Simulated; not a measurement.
# ErB6, PBE: a self-consistent calculation at fixed positions

Program: an electronic-structure code (development build), plane waves with its own PAW datasets. The cell is strained, with displaced atoms. It was generated, and needn't be a real material.

## Input

Lengths are in Å, energies in eV and positions fractional. Keys for the starting density, mixing and convergence are left out.

```yaml
crystal:
  lattice:
    - [4.258403, 0.149507, -0.079821]
    - [0.149507, 4.028225, -0.035678]
    - [-0.079821, -0.035678, 4.158454]
  atoms:
    - { symbol: Er, position: [0.999399, 0.013933, 0.001024] }
    - { symbol: B, position: [0.516425, 0.536325, 0.244301] }
    - { symbol: B, position: [0.491475, 0.489522, 0.827997] }
    - { symbol: B, position: [0.174562, 0.504587, 0.484589] }
    - { symbol: B, position: [0.793463, 0.46964, 0.480705] }
    - { symbol: B, position: [0.510533, 0.181493, 0.474089] }
    - { symbol: B, position: [0.499209, 0.806743, 0.529554] }
kpoints:
  mp_grid: { grid: [4, 5, 4], shift: [0.0, 0.5, 0.0] }
magnetization:
  spin_polarized: true
scf:
  occupations: { method: fermi_dirac }
hamiltonian:
  pseudopotentials: { kind: paw }
  xc: pbe
basis:
  ecutwfc: 420
```

## Result

- Free energy: -13024.0237 eV per cell, -1860.5748 eV per atom (its zero depends on the PAW datasets)
- Energy extrapolated to zero smearing: -13023.9478 eV per cell
- Valence electrons: 40
- k-points at the start of the run: 42
- Spin: collinear
- Total spin moment of the cell: about 2.4 μB

Electrons near each atom are the smooth valence density's integral over a sphere (radii in Å: Er 1.40, B 1.15). The spheres may overlap, only waves up to 11 Å⁻¹ are summed, and the values aren't ionic charges. The spin moments are the program's own, from other spheres that don't overlap.

| Atom | Electrons | Spin moment, μB |
|---|---|---|
| Er 1 | 19.85 | 2.40 |
| B 2 | 3.88 | 0.00 |
| B 3 | 3.15 | 0.00 |
| B 4 | 3.27 | 0.00 |
| B 5 | 3.71 | 0.00 |
| B 6 | 3.58 | 0.00 |
| B 7 | 3.71 | 0.00 |

Long-wave Fourier components of the smooth valence density, as its integral over the cell times exp(-iG·r), in electrons:

| h k l | d, Å | Re | Im |
|---|---|---|---|
| 1 0 0 | 4.248 | 10.5 | 0.47 |
| 0 0 1 | 4.156 | 10.1 | -0.77 |
| 0 1 0 | 4.020 | 10.5 | -1.42 |
| 1 1 0 | 3.030 | 15.6 | -1.78 |
| 1 0 -1 | 3.027 | 15.4 | -0.18 |
| 1 0 1 | 2.917 | 15.5 | -0.22 |
| 0 1 -1 | 2.912 | 15.2 | -1.50 |
| 0 1 1 | 2.867 | 14.8 | -0.66 |
| 1 -1 0 | 2.821 | 14.1 | 1.47 |
| 1 1 -1 | 2.494 | 14.7 | -0.68 |
| 1 1 1 | 2.405 | 13.8 | -1.03 |
| 1 -1 -1 | 2.349 | 14.3 | 1.25 |
| 1 -1 1 | 2.319 | 13.7 | 0.91 |
| 2 0 0 | 2.124 | 12.7 | -0.30 |

This state isn't known to be the ground state. An open f shell has many self-consistent states, and a run often ends in a higher one.
